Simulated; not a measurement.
# Si7Pt8La4, a composed functional: a self-consistent calculation at fixed positions

Program: an electronic-structure code (development build), plane waves with its own PAW datasets. The cell is a crystal's, with a point defect. It was generated, and needn't be a real material.

## Input

Lengths are in Å, energies in eV and positions fractional. Keys for the starting density, mixing and convergence are left out.

```yaml
crystal:
  lattice:
    - [-2.137086, 6.391089, 4.825277]
    - [6.351409, -2.141597, 4.813871]
    - [2.137029, 2.14154, -4.839927]
  atoms:
    - { symbol: Si, position: [0.207389, 0.241359, 0.662299] }
    - { symbol: Si, position: [0.198241, 0.685415, 0.144342] }
    - { symbol: Si, position: [0.698273, 0.7204, 0.628533] }
    - { symbol: Si, position: [0.323532, 0.334997, 0.349319] }
    - { symbol: Si, position: [0.32066, 0.807045, 0.861961] }
    - { symbol: Si, position: [0.813727, 0.318515, 0.899826] }
    - { symbol: Si, position: [0.790005, 0.815977, 0.32315] }
    - { symbol: Pt, position: [0.340705, 0.138121, 0.008728] }
    - { symbol: Pt, position: [0.369404, 0.6477, 0.446552] }
    - { symbol: Pt, position: [0.839754, 0.126214, 0.495863] }
    - { symbol: Pt, position: [0.901521, 0.63768, 0.973439] }
    - { symbol: Pt, position: [0.133548, 0.386349, 0.020341] }
    - { symbol: Pt, position: [0.10695, 0.846103, 0.436124] }
    - { symbol: Pt, position: [0.649417, 0.361474, 0.55072] }
    - { symbol: Pt, position: [0.619334, 0.87287, 0.91307] }
    - { symbol: La, position: [0.001118, 0.030569, 0.006009] }
    - { symbol: La, position: [0.005958, 0.492089, 0.503327] }
    - { symbol: La, position: [0.492894, 0.971975, 0.503449] }
    - { symbol: La, position: [0.508686, 0.492079, 0.956579] }
kpoints:
  mp_grid: { grid: [3, 3, 4], shift: [0.5, 0.5, 0.5] }
magnetization:
  spin_polarized: false
scf:
  occupations: { method: fermi_dirac, width: 0.1205 }
  lower_state_search: "off"
hamiltonian:
  pseudopotentials: { kind: paw }
  xc: { exchange: b88, correlation: lda }
basis:
  ecutwfc: 420
```

## Result

- Free energy: -131172.4267 eV per cell, -6903.8119 eV per atom (its zero depends on the PAW datasets)
- Energy extrapolated to zero smearing: -131172.1848 eV per cell
- Valence electrons: 216
- k-points at the start of the run: 18
- Spin: not polarised

Electrons near each atom are the smooth valence density's integral over a sphere (radii in Å: Si 1.40, Pt 1.40, La 1.40). The spheres may overlap, only waves up to 11 Å⁻¹ are summed, and the values aren't ionic charges.

| Atom | Electrons |
|---|---|
| Si 1 | 3.77 |
| Si 2 | 5.26 |
| Si 3 | 4.38 |
| Si 4 | 4.32 |
| Si 5 | 3.65 |
| Si 6 | 3.97 |
| Si 7 | 3.75 |
| Pt 8 | 17.35 |
| Pt 9 | 17.71 |
| Pt 10 | 17.19 |
| Pt 11 | 17.36 |
| Pt 12 | 17.61 |
| Pt 13 | 17.36 |
| Pt 14 | 17.31 |
| Pt 15 | 17.56 |
| La 16 | 8.31 |
| La 17 | 8.34 |
| La 18 | 8.50 |
| La 19 | 8.36 |

Long-wave Fourier components of the smooth valence density, as its integral over the cell times exp(-iG·r), in electrons:

| h k l | d, Å | Re | Im |
|---|---|---|---|
| 1 0 0 | 7.795 | 4.35 | -3.64 |
| 0 1 0 | 7.754 | -3.13 | 5.60 |
| 1 -1 0 | 6.018 | -5.86 | 5.20 |
| 0 1 -1 | 5.149 | -7.97 | -3.11 |
| 1 0 -1 | 5.146 | 25.9 | -0.33 |
| 0 0 1 | 5.123 | -0.55 | 4.25 |
| 1 1 0 | 5.092 | -3.10 | 4.17 |
| 1 1 -1 | 4.830 | -84.1 | 8.06 |
| 1 -1 1 | 3.908 | 25.9 | -3.80 |
| 2 0 0 | 3.898 | 3.74 | -0.85 |
| 1 -1 -1 | 3.894 | 26.1 | -2.89 |
| 0 2 0 | 3.877 | -1.24 | 4.15 |
| 2 0 -1 | 3.770 | -2.33 | -0.66 |
| 0 2 -1 | 3.763 | 15.0 | -5.80 |

This state isn't known to be the ground state.
